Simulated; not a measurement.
# O4Zr2, PBE0: a self-consistent calculation at fixed positions

Program: an electronic-structure code (development build), plane waves with its own PAW datasets. The cell matches entry 1539831 of the Crystallography Open Database, at 1.026 times its volume per atom.

## Input

Lengths are in Å, energies in eV and positions fractional. Keys for the starting density, mixing and convergence are left out.

```yaml
crystal:
  lattice:
    - [3.62295995, 0.0, 0.0]
    - [0.0, 3.62295995, 0.0]
    - [0.0, 0.0, 5.22422028]
  atoms:
    - { symbol: O, position: [0.25, 0.25, 0.454] }
    - { symbol: O, position: [0.25, 0.25, 0.954] }
    - { symbol: O, position: [0.75, 0.75, 0.546] }
    - { symbol: O, position: [0.75, 0.75, 0.046] }
    - { symbol: Zr, position: [0.75, 0.25, 0.25] }
    - { symbol: Zr, position: [0.25, 0.75, 0.75] }
kpoints:
  mp_grid: { grid: [3, 3, 2], shift: [0, 0, 0] }
magnetization:
  spin_polarized: false
scf:
  occupations: { method: fermi_dirac, width: 0.0533 }
hamiltonian:
  pseudopotentials: { kind: paw }
  xc: pbe0
basis:
  ecutwfc: 420
```

## Result

The hybrid ran on the mesh above. Its free energy and density were then corrected to a 5×5×4 mesh, by adding the change that a PBE run showed between the two meshes.

- Free energy: -10651.9487 eV per cell, -1775.3248 eV per atom (its zero depends on the PAW datasets)
- Valence electrons: 48
- k-points at the start of the run: 6
- Spin: not polarised

Electrons near each atom are the smooth valence density's integral over a sphere (radii in Å: O 0.95, Zr 1.40). The spheres may overlap, only waves up to 11 Å⁻¹ are summed, and the values aren't ionic charges.

| Atom | Electrons |
|---|---|
| O 1 | 5.82 |
| O 2 | 5.82 |
| O 3 | 5.82 |
| O 4 | 5.82 |
| Zr 5 | 10.11 |
| Zr 6 | 10.11 |

Long-wave Fourier components of the smooth valence density, as its integral over the cell times exp(-iG·r), in electrons:

| h k l | d, Å | Re | Im |
|---|---|---|---|
| 0 1 1 | 2.977 | -11.5 | 0.00 |
| 0 1 -1 | 2.977 | 11.5 | 0.00 |
| 1 0 1 | 2.977 | 11.5 | 0.00 |
| 1 0 -1 | 2.977 | -11.5 | 0.00 |
| 0 0 2 | 2.612 | 4.02 | 0.00 |
| 1 1 0 | 2.562 | -6.80 | 0.00 |
| 1 -1 0 | 2.562 | 6.80 | 0.00 |
| 0 1 2 | 2.119 | 7.32 | 0.00 |
| 0 1 -2 | 2.119 | -7.32 | 0.00 |
| 1 0 2 | 2.119 | 7.32 | 0.00 |
| 1 0 -2 | 2.119 | -7.32 | 0.00 |
| 1 1 2 | 1.829 | -14.2 | 0.00 |
| 1 1 -2 | 1.829 | -14.2 | 0.00 |
| 1 -1 2 | 1.829 | 14.2 | 0.00 |

This state isn't known to be the ground state.
